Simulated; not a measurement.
# S, PBE: a self-consistent calculation at fixed positions

Program: an electronic-structure code (development build), plane waves with its own PAW datasets. The system is an isolated atom, molecule or cluster in a periodic box.

## Input

Lengths are in Å, energies in eV and positions fractional. Keys for the starting density, mixing and convergence are left out.

```yaml
crystal:
  lattice:
    - [9.473906, 0.0, 0.0]
    - [0.0, 6.043725, 0.0]
    - [0.0, 0.0, 9.431067]
  atoms:
    - { symbol: S, position: [0.004707, 0.937251, 0.091542] }
kpoints:
  mp_grid: { grid: [1, 1, 1], shift: [0.0, 0.0, 0.0] }
magnetization:
  spin_polarized: false
scf:
  occupations: { method: fermi_dirac }
  lower_state_search: "off"
hamiltonian:
  pseudopotentials: { kind: paw }
  xc: pbe
basis:
  ecutwfc: 420
```

## Result

- Free energy: -898.3217 eV per cell, -898.3217 eV per atom (its zero depends on the PAW datasets)
- Energy extrapolated to zero smearing: -898.1308 eV per cell
- Valence electrons: 6
- k-points at the start of the run: 1
- Spin: not polarised

Electrons near each atom are the smooth valence density's integral over a sphere (radii in Å: S 1.32). The spheres may overlap, only waves up to 11 Å⁻¹ are summed, and the values aren't ionic charges.

| Atom | Electrons |
|---|---|
| S 1 | 4.70 |

Long-wave Fourier components of the smooth valence density, as its integral over the cell times exp(-iG·r), in electrons:

| h k l | d, Å | Re | Im |
|---|---|---|---|
| 1 0 0 | 9.474 | 5.46 | -0.16 |
| 0 0 1 | 9.431 | 4.58 | -2.97 |
| 1 0 1 | 6.684 | 4.10 | -2.83 |
| 1 0 -1 | 6.684 | 4.26 | 2.59 |
| 0 1 0 | 6.044 | 4.43 | 1.85 |
| 1 1 0 | 5.095 | 4.10 | 1.57 |
| 1 -1 0 | 5.095 | 4.00 | -1.80 |
| 0 1 1 | 5.088 | 4.31 | -0.79 |
| 0 1 -1 | 5.088 | 2.48 | 3.62 |
| 2 0 0 | 4.737 | 4.16 | -0.25 |
| 0 0 2 | 4.715 | 1.69 | -3.79 |
| 1 1 1 | 4.483 | 3.92 | -0.84 |
| 1 1 -1 | 4.483 | 2.37 | 3.24 |
| 1 -1 1 | 4.483 | 2.17 | -3.38 |

This state isn't known to be the ground state.
